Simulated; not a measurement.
# RhFNi3, PBE: a self-consistent calculation at fixed positions

Program: an electronic-structure code (development build), plane waves with its own PAW datasets. The cell is a known structure type with other elements put in, at an estimated volume. It was generated, and needn't be a real material.

## Input

Lengths are in Å, energies in eV and positions fractional. Keys for the starting density, mixing and convergence are left out.

```yaml
crystal:
  lattice:
    - [3.811361, 0.0, 0.0]
    - [0.0, 3.811361, 0.0]
    - [0.0, 0.0, 3.811361]
  atoms:
    - { symbol: Rh, position: [0.0, 0.0, 0.0] }
    - { symbol: F, position: [0.5, 0.5, 0.5] }
    - { symbol: Ni, position: [0.0, 0.5, 0.5] }
    - { symbol: Ni, position: [0.5, 0.0, 0.5] }
    - { symbol: Ni, position: [0.5, 0.5, 0.0] }
kpoints:
  mp_grid: { grid: [5, 5, 5], shift: [0.0, 0.0, 0.0] }
magnetization:
  spin_polarized: false
scf:
  occupations: { method: fermi_dirac }
  lower_state_search: "off"
hamiltonian:
  pseudopotentials: { kind: paw }
  xc: pbe
basis:
  ecutwfc: 420
```

## Result

- Free energy: -24725.3697 eV per cell, -4945.0739 eV per atom (its zero depends on the PAW datasets)
- Energy extrapolated to zero smearing: -24725.2183 eV per cell
- Valence electrons: 78
- k-points at the start of the run: 10
- Spin: not polarised

Electrons near each atom are the smooth valence density's integral over a sphere (radii in Å: Rh 1.40, F 0.96, Ni 1.38). The spheres may overlap, only waves up to 11 Å⁻¹ are summed, and the values aren't ionic charges.

| Atom | Electrons |
|---|---|
| Rh 1 | 16.31 |
| F 2 | 6.89 |
| Ni 3 | 18.09 |
| Ni 4 | 18.09 |
| Ni 5 | 18.09 |

Long-wave Fourier components of the smooth valence density, as its integral over the cell times exp(-iG·r), in electrons:

| h k l | d, Å | Re | Im |
|---|---|---|---|
| 0 0 1 | 3.811 | -8.04 | 0.00 |
| 0 1 0 | 3.811 | -8.04 | 0.00 |
| 1 0 0 | 3.811 | -8.04 | 0.00 |
| 0 1 1 | 2.695 | 1.69 | 0.00 |
| 0 1 -1 | 2.695 | 1.69 | 0.00 |
| 1 0 1 | 2.695 | 1.69 | 0.00 |
| 1 0 -1 | 2.695 | 1.69 | 0.00 |
| 1 1 0 | 2.695 | 1.69 | 0.00 |
| 1 -1 0 | 2.695 | 1.69 | 0.00 |
| 1 1 1 | 2.200 | 37.2 | 0.00 |
| 1 1 -1 | 2.200 | 37.2 | 0.00 |
| 1 -1 1 | 2.200 | 37.2 | 0.00 |
| 1 -1 -1 | 2.200 | 37.2 | 0.00 |
| 0 0 2 | 1.906 | 40.2 | 0.00 |

This state isn't known to be the ground state.
